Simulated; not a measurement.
# TeF, r2SCAN: a self-consistent calculation at fixed positions

Program: an electronic-structure code (development build), plane waves with its own PAW datasets. The cell is a known structure type with other elements put in, then strained and with its atoms displaced. It was generated, and needn't be a real material.

## Input

Lengths are in Å, energies in eV and positions fractional. Keys for the starting density, mixing and convergence are left out.

```yaml
crystal:
  lattice:
    - [0.044411, 2.617696, 2.767066]
    - [2.70055, 0.09175, 2.719727]
    - [2.793845, 2.663651, -0.001545]
  atoms:
    - { symbol: Te, position: [0.907466, 0.024171, 0.044736] }
    - { symbol: F, position: [0.569625, 0.407984, 0.50573] }
kpoints:
  mp_grid: { grid: [6, 6, 6], shift: [0.0, 0.0, 0.0] }
magnetization:
  spin_polarized: false
scf:
  occupations: { method: fermi_dirac }
  lower_state_search: "off"
hamiltonian:
  pseudopotentials: { kind: paw }
  xc: r2scan
basis:
  ecutwfc: 500
```

## Result

- Free energy: -7801.9356 eV per cell, -3900.9678 eV per atom (its zero depends on the PAW datasets)
- Energy extrapolated to zero smearing: -7801.9051 eV per cell
- Valence electrons: 23
- k-points at the start of the run: 112
- Spin: not polarised

Electrons near each atom are the smooth valence density's integral over a sphere (radii in Å: Te 1.40, F 0.96). The spheres may overlap, only waves up to 11 Å⁻¹ are summed, and the values aren't ionic charges.

| Atom | Electrons |
|---|---|
| Te 1 | 13.75 |
| F 2 | 6.68 |

Long-wave Fourier components of the smooth valence density, as its integral over the cell times exp(-iG·r), in electrons:

| h k l | d, Å | Re | Im |
|---|---|---|---|
| 1 1 1 | 3.155 | 4.07 | 0.85 |
| 0 0 1 | 3.154 | 3.76 | -2.48 |
| 1 0 0 | 3.081 | 2.85 | 7.48 |
| 0 1 0 | 3.010 | 4.56 | -4.39 |
| 1 1 0 | 2.744 | 12.8 | 4.25 |
| 0 1 1 | 2.722 | 12.2 | -0.93 |
| 1 0 1 | 2.592 | 12.3 | 0.13 |
| 1 0 -1 | 1.950 | 7.32 | 2.84 |
| 1 1 2 | 1.928 | 9.70 | -0.51 |
| 1 2 1 | 1.915 | 8.60 | 2.41 |
| 2 1 1 | 1.901 | 7.73 | 2.48 |
| 0 1 -1 | 1.867 | 8.44 | 2.86 |
| 1 -1 0 | 1.830 | 5.81 | 0.50 |
| 0 1 2 | 1.665 | 0.78 | -4.59 |

This state isn't known to be the ground state.
